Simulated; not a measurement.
# Si2S6Na4, a composed functional: a self-consistent calculation at fixed positions

Program: an electronic-structure code (development build), plane waves with its own PAW datasets. The cell is a known structure type with other elements put in, then strained and with its atoms displaced. It was generated, and needn't be a real material.

## Input

Lengths are in Å, energies in eV and positions fractional. Keys for the starting density, mixing and convergence are left out.

```yaml
crystal:
  lattice:
    - [0.000724, 7.132766, 0.201039]
    - [6.190482, -3.565756, -0.171335]
    - [0.065316, -0.160631, -5.373756]
  atoms:
    - { symbol: Si, position: [0.148418, 0.986375, 0.427308] }
    - { symbol: Si, position: [0.824079, 0.996718, 0.923326] }
    - { symbol: S, position: [0.420898, 0.261613, 0.525006] }
    - { symbol: S, position: [0.590838, 0.769302, 0.996623] }
    - { symbol: S, position: [0.159144, 0.741512, 0.481216] }
    - { symbol: S, position: [0.876253, 0.271009, 0.019887] }
    - { symbol: Na, position: [0.49038, 0.340708, 0.001004] }
    - { symbol: Na, position: [0.525505, 0.676217, 0.496185] }
    - { symbol: Na, position: [0.184343, 0.700272, 0.006759] }
    - { symbol: Na, position: [0.810208, 0.316371, 0.496367] }
    - { symbol: S, position: [0.064438, 0.970374, 0.105017] }
    - { symbol: S, position: [0.927981, 0.992596, 0.592879] }
kpoints:
  mp_grid: { grid: [3, 3, 4], shift: [0.0, 0.0, 0.0] }
magnetization:
  spin_polarized: false
scf:
  occupations: { method: fermi_dirac, width: 0.0112 }
  lower_state_search: "off"
hamiltonian:
  pseudopotentials: { kind: paw }
  xc:
    exchange: { pbe: { weight: 1.0, kappa: 0.635, mu: 0.2559 } }
    correlation: { pbe: { weight: 1.0, beta: 0.0373 } }
basis:
  ecutwfc: 420
```

## Result

- Free energy: -12722.8737 eV per cell, -1060.2395 eV per atom (its zero depends on the PAW datasets)
- Energy extrapolated to zero smearing: -12722.8737 eV per cell
- Valence electrons: 80
- k-points at the start of the run: 19
- Spin: not polarised

Electrons near each atom are the smooth valence density's integral over a sphere (radii in Å: Si 1.40, S 1.32, Na 1.40). The spheres may overlap, only waves up to 11 Å⁻¹ are summed, and the values aren't ionic charges.

| Atom | Electrons |
|---|---|
| Si 1 | 6.00 |
| Si 2 | 5.84 |
| S 3 | 5.60 |
| S 4 | 5.93 |
| S 5 | 5.81 |
| S 6 | 5.68 |
| Na 7 | 8.32 |
| Na 8 | 8.38 |
| Na 9 | 8.43 |
| Na 10 | 8.37 |
| S 11 | 6.11 |
| S 12 | 6.02 |

Long-wave Fourier components of the smooth valence density, as the integral over the cell of the density times exp(-iG·r), in electrons:

| h k l | d, Å | Re | Im |
|---|---|---|---|
| 0 1 0 | 6.189 | 1.24 | 2.16 |
| 1 0 0 | 6.178 | -0.10 | 0.97 |
| 1 -1 0 | 6.171 | 1.42 | -0.95 |
| 0 0 1 | 5.366 | -0.23 | -1.31 |
| 1 -1 -1 | 4.180 | 2.64 | -2.43 |
| 1 0 -1 | 4.131 | 3.93 | -3.12 |
| 0 1 1 | 4.103 | 1.49 | 1.36 |
| 0 1 -1 | 4.008 | -0.86 | 1.16 |
| 1 0 1 | 3.976 | -2.57 | -6.60 |
| 1 -1 1 | 3.930 | -3.56 | -0.04 |
| 1 1 0 | 3.572 | 25.2 | 0.05 |
| 1 -2 0 | 3.569 | 20.4 | 0.72 |
| 2 -1 0 | 3.562 | -25.4 | 0.56 |
| 0 2 0 | 3.095 | -20.7 | 5.07 |

This state isn't known to be the ground state.
